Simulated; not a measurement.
# Sn2N4S4C4, a composed functional: a self-consistent calculation at fixed positions

Program: an electronic-structure code (development build), plane waves with its own PAW datasets. The cell is strained, with displaced atoms. It was generated, and needn't be a real material.

## Input

Lengths are in Å, energies in eV and positions fractional. Keys for the starting density, mixing and convergence are left out.

```yaml
crystal:
  lattice:
    - [5.719601, -0.043705, -0.010202]
    - [-0.326701, 4.946271, -0.004182]
    - [1.87745, 1.320642, 10.215875]
  atoms:
    - { symbol: Sn, position: [0.186889, 0.158165, 0.253907] }
    - { symbol: Sn, position: [0.815731, 0.826345, 0.747328] }
    - { symbol: "N", position: [0.764846, 0.077702, 0.910265] }
    - { symbol: "N", position: [0.224466, 0.919591, 0.090766] }
    - { symbol: "N", position: [0.414833, 0.856032, 0.344511] }
    - { symbol: "N", position: [0.587405, 0.148129, 0.651124] }
    - { symbol: S, position: [0.863687, 0.734393, 0.403184] }
    - { symbol: S, position: [0.137475, 0.264656, 0.594263] }
    - { symbol: C, position: [0.597406, 0.815712, 0.369776] }
    - { symbol: C, position: [0.409502, 0.188749, 0.626047] }
    - { symbol: C, position: [0.746861, 0.201257, 0.997911] }
    - { symbol: C, position: [0.244257, 0.794377, 0.004503] }
    - { symbol: S, position: [0.722145, 0.370764, 0.124239] }
    - { symbol: S, position: [0.278446, 0.621224, 0.866961] }
kpoints:
  mp_grid: { grid: [3, 4, 2], shift: [0.5, 0.5, 0.5] }
magnetization:
  spin_polarized: false
scf:
  occupations: { method: fermi_dirac, width: 0.0122 }
  lower_state_search: "off"
hamiltonian:
  pseudopotentials: { kind: paw }
  xc: { exchange: { slater: 0.48, b88: 0.52 }, correlation: lda }
basis:
  ecutwfc: 420
```

## Result

- Free energy: -18107.5753 eV per cell, -1293.3982 eV per atom (its zero depends on the PAW datasets)
- Energy extrapolated to zero smearing: -18107.5753 eV per cell
- Valence electrons: 88
- k-points at the start of the run: 12
- Spin: not polarised

Electrons near each atom are the smooth valence density's integral over a sphere (radii in Å: Sn 1.40, N 1.02, S 1.32, C 1.06). The spheres may overlap, only waves up to 11 Å⁻¹ are summed, and the values aren't ionic charges.

| Atom | Electrons |
|---|---|
| Sn 1 | 12.07 |
| Sn 2 | 12.01 |
| N 3 | 5.41 |
| N 4 | 5.43 |
| N 5 | 5.40 |
| N 6 | 5.45 |
| S 7 | 5.54 |
| S 8 | 5.51 |
| C 9 | 4.86 |
| C 10 | 4.95 |
| C 11 | 4.91 |
| C 12 | 4.77 |
| S 13 | 5.62 |
| S 14 | 5.42 |

Long-wave Fourier components of the smooth valence density, as its integral over the cell times exp(-iG·r), in electrons:

| h k l | d, Å | Re | Im |
|---|---|---|---|
| 0 0 1 | 10.220 | 2.93 | -0.07 |
| 1 0 0 | 5.604 | 1.62 | 0.12 |
| 1 0 1 | 5.353 | -13.5 | 0.25 |
| 0 0 2 | 5.110 | -12.5 | -0.01 |
| 0 1 0 | 4.903 | 21.0 | 0.29 |
| 0 1 1 | 4.660 | -6.32 | -1.15 |
| 1 0 -1 | 4.568 | 18.5 | 0.26 |
| 0 1 -1 | 4.214 | 5.55 | 1.33 |
| 1 0 2 | 4.185 | -6.82 | 0.43 |
| 1 -1 0 | 3.878 | 5.59 | -1.19 |
| 0 1 2 | 3.789 | -24.9 | -1.04 |
| 1 -1 1 | 3.659 | -17.8 | 0.11 |
| 1 -1 -1 | 3.593 | -4.14 | -0.10 |
| 1 1 1 | 3.573 | -6.23 | -0.23 |

This state isn't known to be the ground state.
